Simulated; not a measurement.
# Ba4Sb4Zn2, PBE: a self-consistent calculation at fixed positions

Program: an electronic-structure code (development build), plane waves with its own PAW datasets. The cell is strained, with displaced atoms. It was generated, and needn't be a real material.

## Input

Lengths are in Å, energies in eV and positions fractional. Keys for the starting density, mixing and convergence are left out.

```yaml
crystal:
  lattice:
    - [-0.002224, -0.001724, 6.831402]
    - [6.934777, -3.530107, 3.414333]
    - [6.935653, 3.527457, -3.41885]
  atoms:
    - { symbol: Ba, position: [0.33039, 0.032881, 0.713316] }
    - { symbol: Ba, position: [0.732537, 0.927576, 0.375645] }
    - { symbol: Ba, position: [0.203653, 0.661825, 0.077003] }
    - { symbol: Ba, position: [0.785115, 0.316964, 0.947725] }
    - { symbol: Sb, position: [0.253297, 0.849584, 0.359771] }
    - { symbol: Sb, position: [0.701352, 0.182254, 0.615162] }
    - { symbol: Sb, position: [0.195227, 0.405681, 0.810086] }
    - { symbol: Sb, position: [0.766281, 0.607953, 0.199403] }
    - { symbol: Zn, position: [0.257437, 0.517167, 0.47898] }
    - { symbol: Zn, position: [0.773026, 0.511185, 0.48376] }
kpoints:
  mp_grid: { grid: [4, 3, 3], shift: [0.5, 0.5, 0.5] }
magnetization:
  spin_polarized: false
scf:
  occupations: { method: fermi_dirac, width: 0.0519 }
  lower_state_search: "off"
hamiltonian:
  pseudopotentials: { kind: paw }
  xc: pbe
basis:
  ecutwfc: 420
```

## Result

- Free energy: -56381.2220 eV per cell, -5638.1222 eV per atom (its zero depends on the PAW datasets)
- Energy extrapolated to zero smearing: -56381.2219 eV per cell
- Valence electrons: 124
- k-points at the start of the run: 18
- Spin: not polarised

Electrons near each atom are the smooth valence density's integral over a sphere (radii in Å: Ba 1.40, Sb 1.40, Zn 1.40). The spheres may overlap, only waves up to 11 Å⁻¹ are summed, and the values aren't ionic charges.

| Atom | Electrons |
|---|---|
| Ba 1 | 7.38 |
| Ba 2 | 7.40 |
| Ba 3 | 7.41 |
| Ba 4 | 7.42 |
| Sb 5 | 13.26 |
| Sb 6 | 13.27 |
| Sb 7 | 13.25 |
| Sb 8 | 13.40 |
| Zn 9 | 11.33 |
| Zn 10 | 11.55 |

Long-wave Fourier components of the smooth valence density, as its integral over the cell times exp(-iG·r), in electrons:

| h k l | d, Å | Re | Im |
|---|---|---|---|
| 0 1 1 | 6.935 | 33.2 | 0.31 |
| 0 1 0 | 6.290 | -22.6 | 2.79 |
| 0 0 1 | 6.288 | -24.2 | -3.32 |
| 1 0 -1 | 6.130 | -2.04 | -1.58 |
| 1 1 0 | 6.127 | 1.87 | 1.21 |
| 1 1 -1 | 4.909 | 7.03 | 0.75 |
| 1 0 0 | 4.907 | 1.88 | 0.85 |
| 1 0 -2 | 4.007 | -20.0 | 2.35 |
| 1 -1 -1 | 4.007 | 22.8 | 7.29 |
| 1 2 0 | 4.006 | 24.5 | -2.57 |
| 1 1 1 | 4.004 | -20.5 | -6.99 |
| 0 2 1 | 3.868 | -21.9 | 0.09 |
| 0 1 2 | 3.866 | -19.9 | -3.08 |
| 1 -1 -2 | 3.830 | -1.90 | 1.83 |

This state isn't known to be the ground state.
